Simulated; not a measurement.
# Gd4Ga4Pd2, PBE: a self-consistent calculation at fixed positions

Program: an electronic-structure code (development build), plane waves with its own PAW datasets. The cell is disordered. It was generated, and needn't be a real material.

## Input

Lengths are in Å, energies in eV and positions fractional. Keys for the starting density, mixing and convergence are left out.

```yaml
crystal:
  lattice:
    - [5.808305, 1.137904, -0.470409]
    - [-0.11434, 6.538956, -0.133067]
    - [-0.174651, -0.978954, 6.887118]
  atoms:
    - { symbol: Gd, position: [0.913723, 0.828034, 0.157983] }
    - { symbol: Gd, position: [0.931097, 0.71168, 0.658716] }
    - { symbol: Gd, position: [0.219335, 0.126119, 0.952014] }
    - { symbol: Gd, position: [0.606457, 0.347371, 0.30087] }
    - { symbol: Ga, position: [0.092292, 0.419427, 0.309353] }
    - { symbol: Ga, position: [0.769261, 0.345662, 0.789596] }
    - { symbol: Ga, position: [0.001547, 0.111774, 0.532972] }
    - { symbol: Ga, position: [0.327722, 0.325804, 0.624278] }
    - { symbol: Pd, position: [0.46398, 0.828589, 0.408635] }
    - { symbol: Pd, position: [0.449168, 0.67736, 0.818736] }
kpoints:
  mp_grid: { grid: [3, 3, 3], shift: [0.5, 0.5, 0.5] }
magnetization:
  spin_polarized: false
scf:
  occupations: { method: fermi_dirac }
  lower_state_search: "off"
hamiltonian:
  pseudopotentials: { kind: paw }
  xc: pbe
basis:
  ecutwfc: 420
```

## Result

- Free energy: -66380.9155 eV per cell, -6638.0916 eV per atom (its zero depends on the PAW datasets)
- Energy extrapolated to zero smearing: -66379.1787 eV per cell
- Valence electrons: 160
- k-points at the start of the run: 14
- Spin: not polarised

Electrons near each atom are the smooth valence density's integral over a sphere (radii in Å: Gd 1.40, Ga 1.40, Pd 1.40). The spheres may overlap, only waves up to 11 Å⁻¹ are summed, and the values aren't ionic charges.

| Atom | Electrons |
|---|---|
| Gd 1 | 15.78 |
| Gd 2 | 15.85 |
| Gd 3 | 15.85 |
| Gd 4 | 15.84 |
| Ga 5 | 12.09 |
| Ga 6 | 11.97 |
| Ga 7 | 12.12 |
| Ga 8 | 12.09 |
| Pd 9 | 17.02 |
| Pd 10 | 17.16 |

Long-wave Fourier components of the smooth valence density, as its integral over the cell times exp(-iG·r), in electrons:

| h k l | d, Å | Re | Im |
|---|---|---|---|
| 0 0 1 | 6.831 | -18.4 | 7.04 |
| 0 1 0 | 6.375 | -7.31 | 0.36 |
| 1 0 0 | 5.812 | 4.34 | -5.14 |
| 0 1 -1 | 5.027 | 8.06 | 8.13 |
| 1 1 0 | 4.681 | 1.93 | -12.6 |
| 1 0 -1 | 4.675 | -4.65 | -0.53 |
| 0 1 1 | 4.364 | 3.85 | -4.60 |
| 1 1 -1 | 4.251 | -11.2 | -9.78 |
| 1 0 1 | 4.214 | 7.70 | -3.97 |
| 1 -1 0 | 3.991 | 20.4 | -3.57 |
| 1 1 1 | 3.562 | 15.1 | 1.86 |
| 1 -1 1 | 3.471 | 7.32 | -5.05 |
| 1 -1 -1 | 3.422 | 6.42 | -19.8 |
| 0 0 2 | 3.415 | -19.0 | 11.5 |

This state isn't known to be the ground state.
